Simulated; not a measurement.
# O3Sn2K2, a composed functional: a self-consistent calculation at fixed positions

Program: an electronic-structure code (development build), plane waves with its own PAW datasets. The cell is strained, with displaced atoms. It was generated, and needn't be a real material.

## Input

Lengths are in Å, energies in eV and positions fractional. Keys for the starting density, mixing and convergence are left out.

```yaml
crystal:
  lattice:
    - [3.03559, 1.71762, 4.830327]
    - [-3.103573, 1.708777, 4.876248]
    - [-0.04165, -3.528787, 4.890429]
  atoms:
    - { symbol: O, position: [0.050581, 0.969594, 0.508945] }
    - { symbol: O, position: [0.508603, 0.007683, 0.991495] }
    - { symbol: O, position: [0.04839, 0.504486, 0.034598] }
    - { symbol: Sn, position: [0.223903, 0.276944, 0.213032] }
    - { symbol: Sn, position: [0.827582, 0.721377, 0.740203] }
    - { symbol: K, position: [0.0109, 0.041346, 0.981782] }
    - { symbol: K, position: [0.517183, 0.504198, 0.48798] }
kpoints:
  mp_grid: { grid: [4, 4, 4], shift: [0.5, 0.5, 0.0] }
magnetization:
  spin_polarized: false
scf:
  occupations: { method: fermi_dirac }
  lower_state_search: "off"
hamiltonian:
  pseudopotentials: { kind: paw }
  xc:
    exchange: { pbe: { weight: 1.0, kappa: 1.036, mu: 0.1226 } }
    correlation: lyp
basis:
  ecutwfc: 420
```

## Result

- Free energy: -16582.6030 eV per cell, -2368.9433 eV per atom (its zero depends on the PAW datasets)
- Energy extrapolated to zero smearing: -16582.6028 eV per cell
- Valence electrons: 64
- k-points at the start of the run: 32
- Spin: not polarised

Electrons near each atom are the smooth valence density's integral over a sphere (radii in Å: O 0.95, Sn 1.40, K 1.40). The spheres may overlap, only waves up to 11 Å⁻¹ are summed, and the values aren't ionic charges.

| Atom | Electrons |
|---|---|
| O 1 | 5.66 |
| O 2 | 5.55 |
| O 3 | 6.08 |
| Sn 4 | 13.75 |
| Sn 5 | 12.29 |
| K 6 | 7.83 |
| K 7 | 7.83 |

Long-wave Fourier components of the smooth valence density, as its integral over the cell times exp(-iG·r), in electrons:

| h k l | d, Å | Re | Im |
|---|---|---|---|
| 0 1 0 | 4.983 | 1.46 | -0.73 |
| 0 0 1 | 4.955 | 7.19 | -0.07 |
| 1 0 0 | 4.953 | 11.8 | -4.00 |
| 1 1 1 | 4.865 | -20.7 | 3.18 |
| 0 1 1 | 4.332 | -12.5 | -3.09 |
| 1 0 1 | 4.272 | -11.8 | -0.14 |
| 1 1 0 | 4.229 | -12.6 | 1.82 |
| 1 -1 0 | 3.069 | 19.4 | -2.94 |
| 1 0 -1 | 3.040 | 20.9 | -5.41 |
| 0 1 -1 | 3.033 | 21.1 | -6.97 |
| 1 1 2 | 3.014 | 22.0 | 3.72 |
| 1 2 1 | 3.012 | 20.4 | -4.90 |
| 2 1 1 | 2.978 | 20.8 | 0.52 |
| 1 -1 -1 | 2.618 | -17.5 | 5.18 |

This state isn't known to be the ground state.
